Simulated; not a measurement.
# Ag4La4O4S4, r2SCAN: a self-consistent calculation at fixed positions

Program: an electronic-structure code (development build), plane waves with its own PAW datasets. The cell is a crystal's, with a point defect. It was generated, and needn't be a real material.

## Input

Lengths are in Å, energies in eV and positions fractional. Keys for the starting density, mixing and convergence are left out.

```yaml
crystal:
  lattice:
    - [8.323117, 0.087448, 0.018234]
    - [0.043724, 4.113145, -0.034401]
    - [4.181906, -0.033055, 9.274579]
  atoms:
    - { symbol: Ag, position: [0.113656, 0.250529, 0.500394] }
    - { symbol: Ag, position: [0.613204, 0.246262, 0.512595] }
    - { symbol: La, position: [0.38409, 0.776742, 0.498612] }
    - { symbol: Ag, position: [0.861109, 0.751511, 0.505176] }
    - { symbol: O, position: [0.372764, 0.254921, 0.00056] }
    - { symbol: O, position: [0.859076, 0.253527, 0.014343] }
    - { symbol: O, position: [0.131253, 0.733095, 0.993638] }
    - { symbol: O, position: [0.622467, 0.746987, 0.003781] }
    - { symbol: S, position: [0.275022, 0.22806, 0.712427] }
    - { symbol: S, position: [0.805704, 0.228903, 0.683038] }
    - { symbol: S, position: [0.200862, 0.782311, 0.308069] }
    - { symbol: S, position: [0.744159, 0.787347, 0.305349] }
    - { symbol: La, position: [0.053254, 0.261942, 0.145647] }
    - { symbol: La, position: [0.562328, 0.24139, 0.132762] }
    - { symbol: La, position: [0.435748, 0.76247, 0.870351] }
    - { symbol: Ag, position: [0.953414, 0.727052, 0.865188] }
kpoints:
  mp_grid: { grid: [3, 5, 2], shift: [0.5, 0.0, 0.0] }
magnetization:
  spin_polarized: false
scf:
  occupations: { method: fermi_dirac }
  lower_state_search: "off"
hamiltonian:
  pseudopotentials: { kind: paw }
  xc: r2scan
basis:
  ecutwfc: 500
```

## Result

- Free energy: -61389.1449 eV per cell, -3836.8216 eV per atom (its zero depends on the PAW datasets)
- Energy extrapolated to zero smearing: -61389.0893 eV per cell
- Valence electrons: 168
- k-points at the start of the run: 16
- Spin: not polarised

Electrons near each atom are the smooth valence density's integral over a sphere (radii in Å: Ag 1.40, La 1.40, O 0.95, S 1.32). The spheres may overlap, only waves up to 11 Å⁻¹ are summed, and the values aren't ionic charges.

| Atom | Electrons |
|---|---|
| Ag 1 | 18.11 |
| Ag 2 | 18.13 |
| La 3 | 8.34 |
| Ag 4 | 18.10 |
| O 5 | 5.71 |
| O 6 | 5.60 |
| O 7 | 5.65 |
| O 8 | 5.65 |
| S 9 | 5.31 |
| S 10 | 5.26 |
| S 11 | 5.34 |
| S 12 | 5.34 |
| La 13 | 8.14 |
| La 14 | 8.28 |
| La 15 | 8.24 |
| Ag 16 | 17.78 |

Long-wave Fourier components of the smooth valence density, as the integral over the cell of the density times exp(-iG·r), in electrons:

| h k l | d, Å | Re | Im |
|---|---|---|---|
| 0 0 1 | 9.264 | -16.5 | 7.44 |
| 1 0 1 | 7.604 | -2.17 | -1.73 |
| 1 0 0 | 7.578 | 15.2 | 9.68 |
| 1 0 2 | 4.971 | 4.03 | 18.0 |
| 1 0 -1 | 4.949 | 0.11 | -11.9 |
| 0 0 2 | 4.632 | 57.9 | 5.19 |
| 2 0 1 | 4.161 | -2.51 | 17.7 |
| 0 1 0 | 4.112 | 1.54 | -0.28 |
| 2 0 2 | 3.802 | -8.02 | -2.61 |
| 2 0 0 | 3.789 | 12.2 | -3.17 |
| 0 1 -1 | 3.782 | 5.30 | 16.7 |
| 0 1 1 | 3.735 | -13.8 | 13.4 |
| 1 1 0 | 3.655 | -12.9 | 13.9 |
| 1 1 1 | 3.636 | -1.22 | -2.18 |

This state isn't known to be the ground state.
